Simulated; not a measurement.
# Cl8Th2, a composed functional: a self-consistent calculation at fixed positions

Program: an electronic-structure code (development build), plane waves with its own PAW datasets. The cell is strained, with displaced atoms. It was generated, and needn't be a real material.

## Input

Lengths are in Å, energies in eV and positions fractional. Keys for the starting density, mixing and convergence are left out.

```yaml
crystal:
  lattice:
    - [-4.219362, 4.23587, 3.683568]
    - [4.240775, -4.261256, 3.736769]
    - [4.296139, 4.338032, -3.712427]
  atoms:
    - { symbol: Cl, position: [0.381282, 0.810783, 0.574227] }
    - { symbol: Cl, position: [0.81218, 0.749266, 0.462291] }
    - { symbol: Cl, position: [0.750106, 0.794141, 0.958654] }
    - { symbol: Cl, position: [0.812352, 0.349043, 0.070121] }
    - { symbol: Cl, position: [0.63892, 0.193112, 0.449913] }
    - { symbol: Cl, position: [0.191563, 0.642993, 0.932547] }
    - { symbol: Cl, position: [0.269895, 0.202112, 0.042383] }
    - { symbol: Cl, position: [0.196164, 0.264963, 0.560932] }
    - { symbol: Th, position: [0.920367, 0.134732, 0.761302] }
    - { symbol: Th, position: [0.147247, 0.89241, 0.269841] }
kpoints:
  mp_grid: { grid: [3, 3, 3], shift: [0.5, 0.5, 0.5] }
magnetization:
  spin_polarized: false
scf:
  occupations: { method: fermi_dirac }
  lower_state_search: "off"
hamiltonian:
  pseudopotentials: { kind: paw }
  xc: { exchange: { rpbe: 0.68, rpw86: 0.32 }, correlation: lda }
basis:
  ecutwfc: 420
```

## Result

- Free energy: -35629.7995 eV per cell, -3562.9799 eV per atom (its zero depends on the PAW datasets)
- Energy extrapolated to zero smearing: -35629.7995 eV per cell
- Valence electrons: 80
- k-points at the start of the run: 14
- Spin: not polarised

Electrons near each atom are the smooth valence density's integral over a sphere (radii in Å: Cl 1.28, Th 1.40). The spheres may overlap, only waves up to 11 Å⁻¹ are summed, and the values aren't ionic charges.

| Atom | Electrons |
|---|---|
| Cl 1 | 6.30 |
| Cl 2 | 6.34 |
| Cl 3 | 6.29 |
| Cl 4 | 6.28 |
| Cl 5 | 6.32 |
| Cl 6 | 6.31 |
| Cl 7 | 6.38 |
| Cl 8 | 6.36 |
| Th 9 | 8.57 |
| Th 10 | 8.46 |

Long-wave Fourier components of the smooth valence density, as its integral over the cell times exp(-iG·r), in electrons:

| h k l | d, Å | Re | Im |
|---|---|---|---|
| 0 0 1 | 6.104 | -0.38 | 1.62 |
| 1 -1 0 | 5.995 | 1.07 | 0.20 |
| 0 1 -1 | 5.630 | -10.7 | -0.26 |
| 0 1 0 | 5.616 | 11.6 | -1.13 |
| 1 0 0 | 5.591 | 11.7 | -2.06 |
| 1 0 -1 | 5.584 | 8.86 | -1.54 |
| 1 -1 1 | 4.286 | -16.9 | 2.38 |
| 1 -1 -1 | 4.268 | 17.3 | -1.34 |
| 1 1 -1 | 3.710 | -0.67 | 0.69 |
| 0 1 -2 | 3.428 | 2.45 | -0.49 |
| 0 1 1 | 3.419 | -3.70 | -1.13 |
| 1 0 1 | 3.418 | 4.45 | 1.12 |
| 1 0 -2 | 3.413 | -0.73 | 0.75 |
| 1 -2 1 | 3.397 | 0.90 | 0.51 |

This state isn't known to be the ground state.
